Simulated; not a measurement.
# CNOH3, BLYP: a self-consistent calculation at fixed positions

Program: an electronic-structure code (development build), plane waves with its own PAW datasets. The system is an isolated atom, molecule or cluster in a periodic box.

## Input

Lengths are in Å, energies in eV and positions fractional. Keys for the starting density, mixing and convergence are left out.

```yaml
crystal:
  lattice:
    - [12.511994, 0.0, 0.0]
    - [0.0, 12.772769, 0.0]
    - [0.0, 0.0, 12.036292]
  atoms:
    - { symbol: C, position: [0.525140404, 0.456775319, 0.497928504] }
    - { symbol: "N", position: [0.423807716, 0.512825208, 0.509942622] }
    - { symbol: O, position: [0.412474577, 0.595946715, 0.467614432] }
    - { symbol: H, position: [0.53553889, 0.405385563, 0.571223472] }
    - { symbol: H, position: [0.587525423, 0.505030316, 0.484550079] }
    - { symbol: H, position: [0.515685423, 0.404053285, 0.428776528] }
kpoints:
  mp_grid: { grid: [1, 1, 1], shift: [0.0, 0.0, 0.0] }
magnetization:
  spin_polarized: false
scf:
  occupations: { method: fermi_dirac }
  lower_state_search: "off"
hamiltonian:
  pseudopotentials: { kind: paw }
  xc: blyp
basis:
  ecutwfc: 420
```

## Result

- Free energy: -1251.3937 eV per cell, -208.5656 eV per atom (its zero depends on the PAW datasets)
- Energy extrapolated to zero smearing: -1251.3918 eV per cell
- Valence electrons: 18
- k-points at the start of the run: 1
- Spin: not polarised

Electrons near each atom are the smooth valence density's integral over a sphere (radii in Å: C 1.06, N 1.02, O 0.95, H 0.66). The spheres may overlap, only waves up to 11 Å⁻¹ are summed, and the values aren't ionic charges.

| Atom | Electrons |
|---|---|
| C 1 | 4.80 |
| N 2 | 5.73 |
| O 3 | 5.99 |
| H 4 | 0.85 |
| H 5 | 0.99 |
| H 6 | 0.88 |

Long-wave Fourier components of the smooth valence density, as its integral over the cell times exp(-iG·r), in electrons:

| h k l | d, Å | Re | Im |
|---|---|---|---|
| 0 1 0 | 12.773 | -16.0 | 1.75 |
| 1 0 0 | 12.512 | -15.8 | -4.05 |
| 0 0 1 | 12.036 | -17.2 | -1.02 |
| 1 1 0 | 8.938 | 16.3 | 2.25 |
| 1 -1 0 | 8.938 | 11.9 | 4.69 |
| 0 1 1 | 8.760 | 16.0 | -0.96 |
| 0 1 -1 | 8.760 | 14.6 | -2.52 |
| 1 0 1 | 8.674 | 14.7 | 4.78 |
| 1 0 -1 | 8.674 | 15.6 | 3.04 |
| 1 1 1 | 7.176 | -15.8 | -3.11 |
| 1 1 -1 | 7.176 | -15.4 | -1.14 |
| 1 -1 1 | 7.176 | -10.5 | -4.92 |
| 1 -1 -1 | 7.176 | -12.2 | -4.23 |
| 0 2 0 | 6.386 | 11.0 | -2.58 |

This state isn't known to be the ground state.
